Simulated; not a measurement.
# Se2ReRb, a composed functional: a self-consistent calculation at fixed positions

Program: an electronic-structure code (development build), plane waves with its own PAW datasets. The cell is a known structure type with other elements put in, at an estimated volume. It was generated, and needn't be a real material.

## Input

Lengths are in Å, energies in eV and positions fractional. Keys for the starting density, mixing and convergence are left out.

```yaml
crystal:
  lattice:
    - [4.271101, 0.0, 0.0]
    - [-2.13555, 3.698884, 0.0]
    - [0.0, -2.465919, 7.617611]
  atoms:
    - { symbol: Se, position: [0.2351, 0.4702, 0.7053] }
    - { symbol: Se, position: [0.7649, 0.5298, 0.2947] }
    - { symbol: Re, position: [0.5, 0.0, 0.5], spin: 2.0 }
    - { symbol: Rb, position: [0.0, 0.0, 0.0] }
kpoints:
  mp_grid: { grid: [3, 3, 1], shift: [0, 0, 0] }
magnetization:
  spin_polarized: true
scf:
  occupations: { method: fermi_dirac }
hamiltonian:
  pseudopotentials: { kind: paw }
  xc:
    exchange: pbe
    correlation: pbe
    exx: [{ coeff: 0.235, omega: 1.068 }, { coeff: 0.039 }]
basis:
  ecutwfc: 420
```

## Result

The hybrid ran on the mesh above. Its free energy and density were then corrected to a 5×5×3 mesh, by adding the change that a PBE run showed between the two meshes.

- Free energy: -25077.3966 eV per cell, -6269.3492 eV per atom (its zero depends on the PAW datasets)
- Valence electrons: 56
- k-points at the start of the run: 4
- Spin: collinear
- Total spin moment of the cell: about 2.0 μB

Electrons near each atom are the smooth valence density's integral over a sphere (radii in Å: Se 1.40, Re 1.40, Rb 1.40). The spheres may overlap, only waves up to 11 Å⁻¹ are summed, and the values aren't ionic charges. The spin moments are the program's own, from other spheres that don't overlap.

| Atom | Electrons | Spin moment, μB |
|---|---|---|
| Se 1 | 14.89 | -0.06 |
| Se 2 | 14.89 | -0.06 |
| Re 3 | 12.92 | 1.86 |
| Rb 4 | 7.48 | 0.00 |

Long-wave Fourier components of the smooth valence density, as its integral over the cell times exp(-iG·r), in electrons:

| h k l | d, Å | Re | Im |
|---|---|---|---|
| 0 0 1 | 7.618 | -14.1 | 0.00 |
| 0 0 2 | 3.809 | -5.79 | 0.00 |
| 1 0 0 | 3.651 | -2.29 | 0.00 |
| 0 1 -1 | 3.651 | -2.28 | 0.00 |
| 1 -1 0 | 3.651 | -2.29 | 0.00 |
| 1 0 -1 | 3.519 | -9.05 | 0.00 |
| 0 1 0 | 3.519 | -9.05 | 0.00 |
| 1 -1 1 | 3.519 | -9.05 | 0.00 |
| 0 1 -2 | 3.105 | 33.4 | 0.00 |
| 1 0 1 | 3.105 | 33.4 | 0.00 |
| 1 -1 -1 | 3.105 | 33.4 | 0.00 |
| 1 -1 2 | 2.875 | 5.67 | 0.00 |
| 0 1 1 | 2.875 | 5.67 | 0.00 |
| 1 0 -2 | 2.875 | 5.67 | 0.00 |

This state isn't known to be the ground state.
